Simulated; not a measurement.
# Ag3Sr3As3, a composed functional: a self-consistent calculation at fixed positions

Program: an electronic-structure code (development build), plane waves with its own PAW datasets. The cell is a known structure type with other elements put in, then strained and with its atoms displaced. It was generated, and needn't be a real material.

## Input

Lengths are in Å, energies in eV and positions fractional. Keys for the starting density, mixing and convergence are left out.

```yaml
crystal:
  lattice:
    - [7.718624, -0.18693, -0.003233]
    - [-4.021198, 6.797943, -0.067685]
    - [-0.001916, -0.047431, 4.4359]
  atoms:
    - { symbol: Ag, position: [0.244561, 0.994668, 0.018975] }
    - { symbol: Ag, position: [0.740716, 0.766943, 0.050222] }
    - { symbol: Ag, position: [0.979899, 0.237168, 0.962284] }
    - { symbol: Sr, position: [0.613091, 0.994199, 0.492761] }
    - { symbol: Sr, position: [0.419462, 0.407606, 0.513624] }
    - { symbol: Sr, position: [0.022934, 0.551717, 0.497033] }
    - { symbol: As, position: [0.326955, 0.694981, 0.002059] }
    - { symbol: As, position: [0.710076, 0.346715, 0.014448] }
    - { symbol: As, position: [0.984203, 0.024177, 0.502434] }
kpoints:
  mp_grid: { grid: [3, 3, 4], shift: [0.5, 0.0, 0.5] }
magnetization:
  spin_polarized: false
scf:
  occupations: { method: fermi_dirac }
  lower_state_search: "off"
hamiltonian:
  pseudopotentials: { kind: paw }
  xc:
    exchange: { pbe: { weight: 1.0, kappa: 1.01, mu: 0.2505 } }
    correlation: { pbe: { weight: 1.0, beta: 0.0466 } }
basis:
  ecutwfc: 420
```

## Result

- Free energy: -48245.2884 eV per cell, -5360.5876 eV per atom (its zero depends on the PAW datasets)
- Energy extrapolated to zero smearing: -48245.2853 eV per cell
- Valence electrons: 132
- k-points at the start of the run: 18
- Spin: not polarised

Electrons near each atom are the smooth valence density's integral over a sphere (radii in Å: Ag 1.40, Sr 1.40, As 1.40). The spheres may overlap, only waves up to 11 Å⁻¹ are summed, and the values aren't ionic charges.

| Atom | Electrons |
|---|---|
| Ag 1 | 17.93 |
| Ag 2 | 17.98 |
| Ag 3 | 18.10 |
| Sr 4 | 8.15 |
| Sr 5 | 8.00 |
| Sr 6 | 8.11 |
| As 7 | 14.09 |
| As 8 | 14.06 |
| As 9 | 14.06 |

Long-wave Fourier components of the smooth valence density, as the integral over the cell of the density times exp(-iG·r), in electrons:

| h k l | d, Å | Re | Im |
|---|---|---|---|
| 1 -1 0 | 6.828 | 5.34 | 9.52 |
| 0 1 0 | 6.697 | 15.2 | -1.47 |
| 1 0 0 | 6.548 | 15.3 | 4.90 |
| 0 0 1 | 4.435 | 38.0 | -4.00 |
| 1 -2 0 | 3.948 | 18.6 | -9.73 |
| 2 -1 0 | 3.856 | 1.65 | 21.4 |
| 1 1 0 | 3.785 | 16.2 | -22.8 |
| 1 -1 1 | 3.735 | -14.1 | -6.46 |
| 0 1 -1 | 3.734 | -7.93 | 6.10 |
| 1 -1 -1 | 3.704 | -4.31 | -0.75 |
| 1 0 -1 | 3.692 | -5.89 | -2.99 |
| 0 1 1 | 3.663 | 7.04 | 2.71 |
| 1 0 1 | 3.652 | 1.24 | 4.44 |
| 2 -2 0 | 3.414 | 3.12 | 4.12 |

This state isn't known to be the ground state.
